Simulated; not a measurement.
# Ni2Pb8Ca2, PBE: a self-consistent calculation at fixed positions

Program: an electronic-structure code (development build), plane waves with its own PAW datasets. The cell is a slab in vacuum. It was generated, and needn't be a real material.

## Input

Lengths are in Å, energies in eV and positions fractional. Keys for the starting density, mixing and convergence are left out.

```yaml
crystal:
  lattice:
    - [8.937274, 0.0, 0.0]
    - [-1.26045, -8.726365, 0.0]
    - [0.0, 0.0, 13.418976]
  atoms:
    - { symbol: Ni, position: [0.873216, 0.371088, 0.115537] }
    - { symbol: Ni, position: [0.347046, 0.502912, 0.140647] }
    - { symbol: Pb, position: [0.795944, 0.101084, 0.075564] }
    - { symbol: Pb, position: [0.374615, 0.795486, 0.192585] }
    - { symbol: Pb, position: [0.09851, 0.005223, 0.105271] }
    - { symbol: Pb, position: [0.736113, 0.873223, 0.276386] }
    - { symbol: Ca, position: [0.787569, 0.741076, 0.005023] }
    - { symbol: Ca, position: [0.436862, 0.136198, 0.233668] }
    - { symbol: Pb, position: [0.158286, 0.263483, 0.203504] }
    - { symbol: Pb, position: [0.674796, 0.534226, 0.227642] }
    - { symbol: Pb, position: [0.050318, 0.566104, 0.031558] }
    - { symbol: Pb, position: [0.588096, 0.360646, 0.03365] }
kpoints:
  mp_grid: { grid: [2, 2, 1], shift: [0.5, 0.0, 0.0] }
magnetization:
  spin_polarized: false
scf:
  occupations: { method: fermi_dirac }
  lower_state_search: "off"
hamiltonian:
  pseudopotentials: { kind: paw }
  xc: pbe
basis:
  ecutwfc: 420
```

## Result

- Free energy: -110558.5237 eV per cell, -9213.2103 eV per atom (its zero depends on the PAW datasets)
- Energy extrapolated to zero smearing: -110558.3408 eV per cell
- Valence electrons: 168
- k-points at the start of the run: 2
- Spin: not polarised

Electrons near each atom are the smooth valence density's integral over a sphere (radii in Å: Ni 1.38, Pb 1.40, Ca 1.40). The spheres may overlap, only waves up to 11 Å⁻¹ are summed, and the values aren't ionic charges.

| Atom | Electrons |
|---|---|
| Ni 1 | 17.58 |
| Ni 2 | 17.25 |
| Pb 3 | 12.11 |
| Pb 4 | 11.99 |
| Pb 5 | 12.08 |
| Pb 6 | 11.94 |
| Ca 7 | 8.36 |
| Ca 8 | 8.42 |
| Pb 9 | 12.16 |
| Pb 10 | 12.00 |
| Pb 11 | 12.03 |
| Pb 12 | 12.00 |

Long-wave Fourier components of the smooth valence density, as its integral over the cell times exp(-iG·r), in electrons:

| h k l | d, Å | Re | Im |
|---|---|---|---|
| 0 0 1 | 13.419 | 92.5 | -108 |
| 1 0 0 | 8.845 | 2.44 | 15.4 |
| 0 1 0 | 8.726 | -21.9 | -11.4 |
| 1 0 1 | 7.385 | 15.4 | 17.1 |
| 1 0 -1 | 7.385 | 13.6 | 1.22 |
| 0 1 1 | 7.316 | -29.9 | -4.58 |
| 0 1 -1 | 7.316 | -13.9 | -21.3 |
| 1 -1 0 | 6.710 | 7.96 | 8.45 |
| 0 0 2 | 6.710 | -11.1 | -81.3 |
| 1 -1 1 | 6.002 | 7.50 | -11.1 |
| 1 -1 -1 | 6.002 | -19.4 | 9.42 |
| 1 1 0 | 5.811 | 5.48 | -6.24 |
| 1 0 2 | 5.346 | 14.7 | 5.78 |
| 1 0 -2 | 5.346 | 33.3 | 24.5 |

This state isn't known to be the ground state.
